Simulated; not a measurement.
# NaO2Rh, a composed functional: a self-consistent calculation at fixed positions

Program: an electronic-structure code (development build), plane waves with its own PAW datasets. The cell is strained, with displaced atoms. It was generated, and needn't be a real material.

## Input

Lengths are in Å, energies in eV and positions fractional. Keys for the starting density, mixing and convergence are left out.

```yaml
crystal:
  lattice:
    - [3.118883, -0.002644, -0.012087]
    - [-1.561732, 2.694687, 0.006885]
    - [-0.018672, -1.793949, 5.234417]
  atoms:
    - { symbol: Na, position: [0.019841, 0.02003, 0.005842] }
    - { symbol: O, position: [0.222822, 0.46028, 0.699955] }
    - { symbol: O, position: [0.761654, 0.520128, 0.294811] }
    - { symbol: Rh, position: [0.499799, 0.012605, 0.511425] }
kpoints:
  mp_grid: { grid: [7, 7, 4], shift: [0.5, 0.5, 0.5] }
magnetization:
  spin_polarized: false
scf:
  occupations: { method: fermi_dirac }
  lower_state_search: "off"
hamiltonian:
  pseudopotentials: { kind: paw }
  xc: { exchange: { rpbe: 0.73, slater: 0.27 }, correlation: lyp }
basis:
  ecutwfc: 420
```

## Result

- Free energy: -8967.0476 eV per cell, -2241.7619 eV per atom (its zero depends on the PAW datasets)
- Energy extrapolated to zero smearing: -8967.0473 eV per cell
- Valence electrons: 38
- k-points at the start of the run: 98
- Spin: not polarised

Electrons near each atom are the smooth valence density's integral over a sphere (radii in Å: Na 1.40, O 0.95, Rh 1.40). The spheres may overlap, only waves up to 11 Å⁻¹ are summed, and the values aren't ionic charges.

| Atom | Electrons |
|---|---|
| Na 1 | 8.50 |
| O 2 | 5.69 |
| O 3 | 5.65 |
| Rh 4 | 16.53 |

Long-wave Fourier components of the smooth valence density, as the integral over the cell of the density times exp(-iG·r), in electrons:

| h k l | d, Å | Re | Im |
|---|---|---|---|
| 0 0 1 | 5.235 | -9.56 | 0.66 |
| 1 -1 0 | 2.665 | -2.70 | -0.77 |
| 1 0 0 | 2.655 | -2.31 | -0.75 |
| 0 1 -1 | 2.654 | -2.38 | -0.47 |
| 0 0 2 | 2.617 | 8.76 | -2.02 |
| 1 0 -1 | 2.556 | 7.54 | -0.12 |
| 1 -1 1 | 2.549 | 7.65 | -0.17 |
| 0 1 0 | 2.548 | 7.52 | -1.99 |
| 1 -1 -1 | 2.233 | 19.9 | 1.23 |
| 0 1 -2 | 2.220 | 19.8 | 0.39 |
| 1 0 1 | 2.216 | 19.6 | -1.07 |
| 1 0 -2 | 2.053 | 1.26 | -1.25 |
| 0 1 1 | 2.045 | 1.28 | 0.39 |
| 1 -1 2 | 2.041 | 1.52 | 0.11 |

This state isn't known to be the ground state.
